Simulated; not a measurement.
# Bi2NdCsO4, a composed functional: a self-consistent calculation at fixed positions

Program: an electronic-structure code (development build), plane waves with its own PAW datasets. The cell is a known structure type with other elements put in, at an estimated volume. It was generated, and needn't be a real material.

## Input

Lengths are in Å, energies in eV and positions fractional. Keys for the starting density, mixing and convergence are left out.

```yaml
crystal:
  lattice:
    - [4.034574, 0.0, 0.0]
    - [0.0, 4.034574, 0.0]
    - [0.0, 0.0, 9.792982]
  atoms:
    - { symbol: Bi, position: [0.5, 0.5, 0.7374] }
    - { symbol: Bi, position: [0.5, 0.5, 0.2626] }
    - { symbol: Nd, position: [0.0, 0.0, 0.0] }
    - { symbol: Cs, position: [0.0, 0.0, 0.5] }
    - { symbol: O, position: [0.5, 0.0, 0.852] }
    - { symbol: O, position: [0.0, 0.5, 0.852] }
    - { symbol: O, position: [0.5, 0.0, 0.148] }
    - { symbol: O, position: [0.0, 0.5, 0.148] }
kpoints:
  mp_grid: { grid: [5, 5, 2], shift: [0.5, 0.5, 0.5] }
magnetization:
  spin_polarized: false
scf:
  occupations: { method: methfessel_paxton, width: 0.0275 }
hamiltonian:
  pseudopotentials: { kind: paw }
  xc: { exchange: r2scan, correlation: pbesol }
basis:
  ecutwfc: 500
```

## Result

- Free energy: -40182.3758 eV per cell, -5022.7970 eV per atom (its zero depends on the PAW datasets)
- Energy extrapolated to zero smearing: -40182.3755 eV per cell
- Valence electrons: 77
- k-points at the start of the run: 25 (the crystal's symmetry wasn't imposed)
- Spin: not polarised

Electrons near each atom are the smooth valence density's integral over a sphere (radii in Å: Bi 1.40, Nd 1.40, Cs 1.40, O 0.95). The spheres may overlap, only waves up to 11 Å⁻¹ are summed, and the values aren't ionic charges.

| Atom | Electrons |
|---|---|
| Bi 1 | 12.73 |
| Bi 2 | 12.73 |
| Nd 3 | 11.43 |
| Cs 4 | 6.74 |
| O 5 | 5.67 |
| O 6 | 5.67 |
| O 7 | 5.67 |
| O 8 | 5.67 |

Long-wave Fourier components of the smooth valence density, as its integral over the cell times exp(-iG·r), in electrons:

| h k l | d, Å | Re | Im |
|---|---|---|---|
| 0 0 1 | 9.793 | 16.8 | 0.00 |
| 0 0 2 | 4.896 | -12.9 | 0.00 |
| 0 1 0 | 4.035 | -6.75 | 0.00 |
| 1 0 0 | 4.035 | -6.75 | 0.00 |
| 0 1 1 | 3.730 | 5.73 | 0.00 |
| 0 1 -1 | 3.730 | 5.73 | 0.00 |
| 1 0 1 | 3.730 | 5.73 | 0.00 |
| 1 0 -1 | 3.730 | 5.73 | 0.00 |
| 0 0 3 | 3.264 | -10.0 | 0.00 |
| 0 1 2 | 3.114 | 26.1 | 0.00 |
| 0 1 -2 | 3.114 | 26.1 | 0.00 |
| 1 0 2 | 3.114 | 26.1 | 0.00 |
| 1 0 -2 | 3.114 | 26.1 | 0.00 |
| 1 1 0 | 2.853 | 6.12 | 0.00 |

This state isn't known to be the ground state.
